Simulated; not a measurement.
# ReCu2Cl6, RPBE: a self-consistent calculation at fixed positions

Program: an electronic-structure code (development build), plane waves with its own PAW datasets. The cell is a known structure type with other elements put in, then strained and with its atoms displaced. It was generated, and needn't be a real material.

## Input

Lengths are in Å, energies in eV and positions fractional. Keys for the starting density, mixing and convergence are left out.

```yaml
crystal:
  lattice:
    - [6.514667, -0.019461, 0.011194]
    - [-3.274188, 5.635391, -0.007907]
    - [-3.253454, 1.882688, 5.438139]
  atoms:
    - { symbol: Re, position: [0.492729, 0.474255, 0.496357] }
    - { symbol: Cu, position: [0.73715, 0.197538, 0.319414] }
    - { symbol: Cu, position: [0.236196, 0.760671, 0.681005] }
    - { symbol: Cl, position: [0.405748, 0.275025, 0.26958] }
    - { symbol: Cl, position: [0.724675, 0.799579, 0.285935] }
    - { symbol: Cl, position: [0.152366, 0.61721, 0.258682] }
    - { symbol: Cl, position: [0.653593, 0.691845, 0.760468] }
    - { symbol: Cl, position: [0.280906, 0.208349, 0.736551] }
    - { symbol: Cl, position: [0.810347, 0.343741, 0.694376] }
kpoints:
  mp_grid: { grid: [4, 4, 4], shift: [0.0, 0.0, 0.0] }
magnetization:
  spin_polarized: false
scf:
  occupations: { method: fermi_dirac, width: 0.1138 }
  lower_state_search: "off"
hamiltonian:
  pseudopotentials: { kind: paw }
  xc: rpbe
basis:
  ecutwfc: 420
```

## Result

- Free energy: -30641.8101 eV per cell, -3404.6456 eV per atom (its zero depends on the PAW datasets)
- Energy extrapolated to zero smearing: -30641.6726 eV per cell
- Valence electrons: 95
- k-points at the start of the run: 36
- Spin: not polarised

Electrons near each atom are the smooth valence density's integral over a sphere (radii in Å: Re 1.40, Cu 1.40, Cl 1.28). The spheres may overlap, only waves up to 11 Å⁻¹ are summed, and the values aren't ionic charges.

| Atom | Electrons |
|---|---|
| Re 1 | 14.55 |
| Cu 2 | 18.09 |
| Cu 3 | 17.87 |
| Cl 4 | 6.48 |
| Cl 5 | 6.42 |
| Cl 6 | 6.27 |
| Cl 7 | 6.30 |
| Cl 8 | 6.45 |
| Cl 9 | 6.41 |

Long-wave Fourier components of the smooth valence density, as its integral over the cell times exp(-iG·r), in electrons:

| h k l | d, Å | Re | Im |
|---|---|---|---|
| 0 0 1 | 5.444 | -31.0 | -0.42 |
| 1 -1 -1 | 5.336 | -5.28 | -0.30 |
| 1 0 0 | 5.321 | -16.4 | 1.63 |
| 0 1 0 | 5.320 | -12.2 | -2.26 |
| 1 -1 0 | 4.655 | -13.8 | -2.20 |
| 0 1 1 | 4.631 | -12.9 | -0.69 |
| 1 0 -1 | 4.626 | -13.2 | -3.76 |
| 1 0 1 | 3.308 | 31.6 | 1.65 |
| 0 1 -1 | 3.306 | 28.0 | 5.74 |
| 1 -1 -2 | 3.305 | 27.4 | -4.90 |
| 1 -2 -1 | 3.259 | 30.0 | -3.66 |
| 2 -1 -1 | 3.257 | 27.8 | -0.53 |
| 1 1 0 | 3.242 | 28.6 | 9.42 |
| 1 -1 1 | 2.833 | 10.6 | 1.47 |

This state isn't known to be the ground state.
